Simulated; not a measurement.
# Pb2F2Cl2, PBE: a self-consistent calculation at fixed positions

Program: an electronic-structure code (development build), plane waves with its own PAW datasets. The cell is strained, with displaced atoms. It was generated, and needn't be a real material.

## Input

Lengths are in Å, energies in eV and positions fractional. Keys for the starting density, mixing and convergence are left out.

```yaml
crystal:
  lattice:
    - [4.220127, 0.143019, -0.02681]
    - [0.143019, 4.254057, 0.027231]
    - [-0.047207, 0.047949, 7.156998]
  atoms:
    - { symbol: Pb, position: [0.97065, 0.504071, 0.179585] }
    - { symbol: Pb, position: [0.495677, 0.976877, 0.79818] }
    - { symbol: F, position: [0.98155, 0.011482, 0.00199] }
    - { symbol: F, position: [0.472609, 0.503456, 0.008241] }
    - { symbol: Cl, position: [0.002352, 0.507955, 0.654028] }
    - { symbol: Cl, position: [0.533362, 0.012611, 0.35993] }
kpoints:
  mp_grid: { grid: [4, 4, 3], shift: [0.0, 0.0, 0.5] }
magnetization:
  spin_polarized: false
scf:
  occupations: { method: fermi_dirac, width: 0.0246 }
  lower_state_search: "off"
hamiltonian:
  pseudopotentials: { kind: paw }
  xc: pbe
basis:
  ecutwfc: 420
```

## Result

- Free energy: -27593.5488 eV per cell, -4598.9248 eV per atom (its zero depends on the PAW datasets)
- Energy extrapolated to zero smearing: -27593.5488 eV per cell
- Valence electrons: 56
- k-points at the start of the run: 26
- Spin: not polarised

Electrons near each atom are the smooth valence density's integral over a sphere (radii in Å: Pb 1.40, F 0.96, Cl 1.28). The spheres may overlap, only waves up to 11 Å⁻¹ are summed, and the values aren't ionic charges.

| Atom | Electrons |
|---|---|
| Pb 1 | 11.74 |
| Pb 2 | 11.71 |
| F 3 | 6.68 |
| F 4 | 6.68 |
| Cl 5 | 6.18 |
| Cl 6 | 6.18 |

Long-wave Fourier components of the smooth valence density, as its integral over the cell times exp(-iG·r), in electrons:

| h k l | d, Å | Re | Im |
|---|---|---|---|
| 0 0 1 | 7.156 | 14.7 | 0.48 |
| 0 1 0 | 4.247 | -0.11 | 1.18 |
| 1 0 0 | 4.213 | 0.00 | 2.13 |
| 0 1 1 | 3.674 | -2.96 | 9.67 |
| 1 0 -1 | 3.652 | -1.03 | 8.64 |
| 0 1 -1 | 3.630 | -0.03 | -9.08 |
| 1 0 1 | 3.609 | 3.78 | -9.14 |
| 0 0 2 | 3.578 | -3.20 | -2.29 |
| 1 1 0 | 3.097 | -11.2 | -0.13 |
| 1 -1 0 | 2.894 | -10.2 | 1.71 |
| 1 1 1 | 2.842 | 10.1 | -1.46 |
| 1 1 -1 | 2.842 | 8.66 | 0.44 |
| 0 1 2 | 2.755 | -0.69 | 14.2 |
| 1 0 -2 | 2.746 | 0.55 | 13.4 |

This state isn't known to be the ground state.
